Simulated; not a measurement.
# Ni3YbB2, PBE: a self-consistent calculation at fixed positions

Program: an electronic-structure code (development build), plane waves with its own PAW datasets. The cell is a known structure type with other elements put in, then strained and with its atoms displaced. It was generated, and needn't be a real material.

## Input

Lengths are in Å, energies in eV and positions fractional. Keys for the starting density, mixing and convergence are left out.

```yaml
crystal:
  lattice:
    - [5.102688, -0.164036, -0.028248]
    - [-2.693404, 4.421779, -0.037871]
    - [-0.017113, -0.036372, 2.97566]
  atoms:
    - { symbol: Ni, position: [0.513602, 0.003553, 0.499695] }
    - { symbol: Ni, position: [0.478937, 0.487443, 0.513473] }
    - { symbol: Ni, position: [0.98252, 0.499622, 0.512757] }
    - { symbol: Yb, position: [0.008719, 0.010927, 0.016203] }
    - { symbol: B, position: [0.316915, 0.666908, 0.97427] }
    - { symbol: B, position: [0.687189, 0.336488, 0.019673] }
kpoints:
  mp_grid: { grid: [4, 4, 6], shift: [0.5, 0.0, 0.5] }
magnetization:
  spin_polarized: false
scf:
  occupations: { method: fermi_dirac }
  lower_state_search: "off"
hamiltonian:
  pseudopotentials: { kind: paw }
  xc: pbe
basis:
  ecutwfc: 420
```

## Result

- Free energy: -31627.9925 eV per cell, -5271.3321 eV per atom (its zero depends on the PAW datasets)
- Energy extrapolated to zero smearing: -31627.8980 eV per cell
- Valence electrons: 84
- k-points at the start of the run: 48
- Spin: not polarised

Electrons near each atom are the smooth valence density's integral over a sphere (radii in Å: Ni 1.38, Yb 1.40, B 1.15). The spheres may overlap, only waves up to 11 Å⁻¹ are summed, and the values aren't ionic charges.

| Atom | Electrons |
|---|---|
| Ni 1 | 18.31 |
| Ni 2 | 18.11 |
| Ni 3 | 18.53 |
| Yb 4 | 22.21 |
| B 5 | 2.98 |
| B 6 | 3.09 |

Long-wave Fourier components of the smooth valence density, as its integral over the cell times exp(-iG·r), in electrons:

| h k l | d, Å | Re | Im |
|---|---|---|---|
| 1 -1 0 | 4.522 | 1.68 | 0.43 |
| 0 1 0 | 4.332 | 1.87 | -2.95 |
| 1 0 0 | 4.272 | 2.37 | -0.06 |
| 0 0 1 | 2.975 | -21.6 | 0.61 |
| 1 -2 0 | 2.586 | 4.18 | 3.39 |
| 2 -1 0 | 2.547 | 4.49 | -7.50 |
| 1 -1 1 | 2.487 | 25.3 | -1.34 |
| 1 -1 -1 | 2.483 | 25.6 | 1.48 |
| 0 1 -1 | 2.481 | 25.8 | 3.83 |
| 1 0 -1 | 2.468 | 25.5 | -0.03 |
| 1 1 0 | 2.445 | 3.63 | 0.67 |
| 0 1 1 | 2.424 | 24.9 | -3.19 |
| 1 0 1 | 2.416 | 25.5 | -3.00 |
| 2 -2 0 | 2.261 | 46.9 | 2.64 |

This state isn't known to be the ground state.
